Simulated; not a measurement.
# CuCrS2, a composed functional: a self-consistent calculation at fixed positions

Program: an electronic-structure code (development build), plane waves with its own PAW datasets. The cell matches entry 9012112 of the Crystallography Open Database, at 1.011 times its volume per atom.

## Input

Lengths are in Å, energies in eV and positions fractional. Keys for the starting density, mixing and convergence are left out.

```yaml
crystal:
  lattice:
    - [1.74291374, 1.0062707, 6.22860799]
    - [-1.74291374, 1.0062707, 6.22860799]
    - [0.0, -2.01254141, 6.22860799]
  atoms:
    - { symbol: Cu, position: [0.1475, 0.1475, 0.1475], spin: 1.0 }
    - { symbol: Cr, position: [0.0, 0.0, 0.0], spin: 3.0 }
    - { symbol: S, position: [0.2661, 0.2661, 0.2661], spin: 0.0 }
    - { symbol: S, position: [0.7417, 0.7417, 0.7417], spin: 0.0 }
kpoints:
  mp_grid: { grid: [6, 6, 6], shift: [0, 0, 0] }
magnetization:
  spin_polarized: true
scf:
  occupations: { method: fermi_dirac }
hamiltonian:
  pseudopotentials: { kind: paw }
  xc:
    exchange: pbe
    correlation: pbe
    exx: { coeff: 0.134, omega: 0.295 }
basis:
  ecutwfc: 420
```

## Result

- Free energy: -11808.9598 eV per cell, -2952.2399 eV per atom (its zero depends on the PAW datasets)
- Energy extrapolated to zero smearing: -11808.9594 eV per cell
- Valence electrons: 45
- k-points at the start of the run: 32
- Spin: collinear
- Total spin moment of the cell: about 3.0 μB

Electrons near each atom are the smooth valence density's integral over a sphere (radii in Å: Cu 1.40, Cr 1.40, S 1.32). The spheres may overlap, only waves up to 11 Å⁻¹ are summed, and the values aren't ionic charges. The spin moments are the program's own, from other spheres that don't overlap.

| Atom | Electrons | Spin moment, μB |
|---|---|---|
| Cu 1 | 18.58 | 0.00 |
| Cr 2 | 13.42 | 2.75 |
| S 3 | 5.54 | -0.08 |
| S 4 | 5.55 | -0.03 |

Long-wave Fourier components of the smooth valence density, as its integral over the cell times exp(-iG·r), in electrons:

| h k l | d, Å | Re | Im |
|---|---|---|---|
| 1 1 1 | 6.229 | -1.80 | -6.38 |
| 2 2 2 | 3.114 | 15.7 | 10.5 |
| 0 0 1 | 2.980 | 17.6 | -11.6 |
| 1 0 0 | 2.980 | 17.6 | -11.6 |
| 0 1 0 | 2.980 | 17.6 | -11.6 |
| 1 0 1 | 2.873 | 0.27 | -13.5 |
| 1 1 0 | 2.873 | 0.27 | -13.5 |
| 0 1 1 | 2.873 | 0.27 | -13.5 |
| 1 1 2 | 2.535 | 0.43 | 6.84 |
| 2 1 1 | 2.535 | 0.43 | 6.84 |
| 1 2 1 | 2.535 | 0.43 | 6.84 |
| 2 1 2 | 2.348 | 5.59 | 12.9 |
| 1 2 2 | 2.348 | 5.59 | 12.9 |
| 2 2 1 | 2.348 | 5.59 | 12.9 |

This state isn't known to be the ground state.
